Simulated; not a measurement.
# Hf3Si6, a composed functional: a self-consistent calculation at fixed positions

Program: an electronic-structure code (development build), plane waves with its own PAW datasets. The cell is a known structure type with other elements put in, then strained and with its atoms displaced. It was generated, and needn't be a real material.

## Input

Lengths are in Å, energies in eV and positions fractional. Keys for the starting density, mixing and convergence are left out.

```yaml
crystal:
  lattice:
    - [4.961802, 0.000554, 0.002998]
    - [-2.480421, 4.277271, 0.001258]
    - [0.004118, 0.004372, 6.79129]
  atoms:
    - { symbol: Hf, position: [0.467218, 0.025545, 0.942749] }
    - { symbol: Hf, position: [0.504532, 0.504179, 0.653532] }
    - { symbol: Hf, position: [0.010155, 0.510685, 0.339516] }
    - { symbol: Si, position: [0.125371, 0.273034, 0.008567] }
    - { symbol: Si, position: [0.846249, 0.152, 0.674411] }
    - { symbol: Si, position: [0.682991, 0.848523, 0.339741] }
    - { symbol: Si, position: [0.84965, 0.691046, 0.010958] }
    - { symbol: Si, position: [0.156889, 0.842012, 0.66412] }
    - { symbol: Si, position: [0.324864, 0.135398, 0.326046] }
kpoints:
  mp_grid: { grid: [4, 4, 3], shift: [0.5, 0.5, 0.0] }
magnetization:
  spin_polarized: false
scf:
  occupations: { method: fermi_dirac, width: 0.0271 }
  lower_state_search: "off"
hamiltonian:
  pseudopotentials: { kind: paw }
  xc: { exchange: rpbe, correlation: lyp }
basis:
  ecutwfc: 420
```

## Result

- Free energy: -51003.8784 eV per cell, -5667.0976 eV per atom (its zero depends on the PAW datasets)
- Energy extrapolated to zero smearing: -51003.8764 eV per cell
- Valence electrons: 102
- k-points at the start of the run: 24
- Spin: not polarised

Electrons near each atom are the smooth valence density's integral over a sphere (radii in Å: Hf 1.40, Si 1.40). The spheres may overlap, only waves up to 11 Å⁻¹ are summed, and the values aren't ionic charges.

| Atom | Electrons |
|---|---|
| Hf 1 | 24.44 |
| Hf 2 | 24.22 |
| Hf 3 | 24.24 |
| Si 4 | 3.56 |
| Si 5 | 3.66 |
| Si 6 | 3.47 |
| Si 7 | 3.52 |
| Si 8 | 3.80 |
| Si 9 | 3.50 |

Long-wave Fourier components of the smooth valence density, as its integral over the cell times exp(-iG·r), in electrons:

| h k l | d, Å | Re | Im |
|---|---|---|---|
| 0 0 1 | 6.791 | -3.89 | 7.51 |
| 1 0 0 | 4.293 | -17.2 | -4.83 |
| 1 -1 0 | 4.292 | -16.8 | -7.91 |
| 0 1 0 | 4.277 | -17.1 | -1.34 |
| 1 0 1 | 3.631 | -15.3 | -39.7 |
| 1 -1 1 | 3.629 | -13.7 | 16.9 |
| 1 -1 -1 | 3.627 | -18.1 | -30.1 |
| 1 0 -1 | 3.626 | -15.0 | 33.1 |
| 0 1 1 | 3.622 | 38.5 | 2.89 |
| 0 1 -1 | 3.617 | 34.8 | -11.5 |
| 0 0 2 | 3.396 | -0.69 | 11.5 |
| 1 0 2 | 2.665 | -8.74 | 15.6 |
| 1 -1 2 | 2.663 | -5.27 | -42.6 |
| 1 -1 -2 | 2.662 | -12.8 | 34.0 |

This state isn't known to be the ground state.
